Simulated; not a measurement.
# BSe, PBE: a self-consistent calculation at fixed positions

Program: an electronic-structure code (development build), plane waves with its own PAW datasets. The cell is a known structure type with other elements put in, at an estimated volume. It was generated, and needn't be a real material.

## Input

Lengths are in Å, energies in eV and positions fractional. Keys for the starting density, mixing and convergence are left out.

```yaml
crystal:
  lattice:
    - [0.0, 2.437531, 2.437531]
    - [2.437531, 0.0, 2.437531]
    - [2.437531, 2.437531, 0.0]
  atoms:
    - { symbol: B, position: [0.5, 0.5, 0.5] }
    - { symbol: Se, position: [0.0, 0.0, 0.0] }
kpoints:
  mp_grid: { grid: [6, 6, 6], shift: [0.0, 0.0, 0.0] }
magnetization:
  spin_polarized: false
scf:
  occupations: { method: cold, width: 0.1034 }
  lower_state_search: "off"
hamiltonian:
  pseudopotentials: { kind: paw }
  xc: pbe
basis:
  ecutwfc: 420
```

## Result

- Free energy: -5623.0117 eV per cell, -2811.5059 eV per atom (its zero depends on the PAW datasets)
- Energy extrapolated to zero smearing: -5623.0116 eV per cell
- Valence electrons: 19
- k-points at the start of the run: 16
- Spin: not polarised

Electrons near each atom are the smooth valence density's integral over a sphere (radii in Å: B 1.15, Se 1.40). The spheres may overlap, only waves up to 11 Å⁻¹ are summed, and the values aren't ionic charges.

| Atom | Electrons |
|---|---|
| B 1 | 2.32 |
| Se 2 | 14.99 |

Long-wave Fourier components of the smooth valence density, as its integral over the cell times exp(-iG·r), in electrons:

| h k l | d, Å | Re | Im |
|---|---|---|---|
| 0 0 1 | 2.815 | 9.25 | 0.00 |
| 0 1 0 | 2.815 | 9.25 | 0.00 |
| 1 0 0 | 2.815 | 9.25 | 0.00 |
| 1 1 1 | 2.815 | 9.25 | 0.00 |
| 0 1 1 | 2.438 | 10.1 | 0.00 |
| 1 0 1 | 2.438 | 10.1 | 0.00 |
| 1 1 0 | 2.438 | 10.1 | 0.00 |
| 0 1 -1 | 1.724 | 6.78 | 0.00 |
| 1 0 -1 | 1.724 | 6.78 | 0.00 |
| 1 1 2 | 1.724 | 6.78 | 0.00 |
| 1 -1 0 | 1.724 | 6.78 | 0.00 |
| 1 2 1 | 1.724 | 6.78 | 0.00 |
| 2 1 1 | 1.724 | 6.78 | 0.00 |
| 0 1 2 | 1.470 | 5.48 | 0.00 |

This state isn't known to be the ground state.
